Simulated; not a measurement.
# SnF2N2H4, HSE06: a self-consistent calculation at fixed positions

Program: an electronic-structure code (development build), plane waves with its own PAW datasets. The cell is strained, with displaced atoms. It was generated, and needn't be a real material.

## Input

Lengths are in Å, energies in eV and positions fractional. Keys for the starting density, mixing and convergence are left out.

```yaml
crystal:
  lattice:
    - [0.027524, 3.211152, -0.004155]
    - [5.236961, -1.560279, 0.119782]
    - [1.233865, 0.017771, -5.017666]
  atoms:
    - { symbol: Sn, position: [0.004524, 0.010055, 0.005245] }
    - { symbol: F, position: [0.894384, 0.769315, 0.75735] }
    - { symbol: F, position: [0.121349, 0.242803, 0.229026] }
    - { symbol: "N", position: [0.597741, 0.215204, 0.758909] }
    - { symbol: "N", position: [0.38012, 0.782182, 0.2249] }
    - { symbol: H, position: [0.617675, 0.227046, 0.569009] }
    - { symbol: H, position: [0.396132, 0.769551, 0.452745] }
    - { symbol: H, position: [0.708732, 0.401422, 0.770213] }
    - { symbol: H, position: [0.294375, 0.592611, 0.22009] }
kpoints:
  mp_grid: { grid: [4, 2, 2], shift: [0, 0, 0] }
magnetization:
  spin_polarized: false
scf:
  occupations: { method: fermi_dirac }
hamiltonian:
  pseudopotentials: { kind: paw }
  xc: hse06
basis:
  ecutwfc: 420
```

## Result

The hybrid ran on the mesh above. Its free energy and density were then corrected to a 6×4×4 mesh, by adding the change that a PBE run showed between the two meshes.

- Free energy: -8478.4544 eV per cell, -942.0505 eV per atom (its zero depends on the PAW datasets)
- Valence electrons: 42
- k-points at the start of the run: 12
- Spin: not polarised

Electrons near each atom are the smooth valence density's integral over a sphere (radii in Å: Sn 1.40, F 0.96, N 1.02, H 0.66). The spheres may overlap, only waves up to 11 Å⁻¹ are summed, and the values aren't ionic charges.

| Atom | Electrons |
|---|---|
| Sn 1 | 12.83 |
| F 2 | 6.77 |
| F 3 | 6.82 |
| N 4 | 5.44 |
| N 5 | 5.26 |
| H 6 | 1.04 |
| H 7 | 0.71 |
| H 8 | 1.00 |
| H 9 | 0.99 |

Long-wave Fourier components of the smooth valence density, as its integral over the cell times exp(-iG·r), in electrons:

| h k l | d, Å | Re | Im |
|---|---|---|---|
| 0 1 0 | 5.126 | 12.9 | -0.71 |
| 0 0 1 | 5.044 | 11.9 | -0.10 |
| 0 1 1 | 4.063 | 6.84 | -0.48 |
| 0 1 -1 | 3.259 | 11.5 | -0.91 |
| 1 0 0 | 3.078 | 10.0 | -0.95 |
| 1 -1 0 | 3.050 | 9.48 | -0.13 |
| 1 0 1 | 2.711 | -3.78 | -1.06 |
| 1 -1 -1 | 2.684 | -4.27 | 0.91 |
| 0 2 0 | 2.563 | -9.05 | -0.24 |
| 1 0 -1 | 2.551 | 19.1 | -0.55 |
| 1 -1 1 | 2.542 | 19.4 | 0.51 |
| 0 0 2 | 2.522 | -8.90 | -2.02 |
| 0 2 1 | 2.516 | 6.33 | -1.02 |
| 0 1 2 | 2.487 | 4.66 | -0.84 |

This state isn't known to be the ground state.
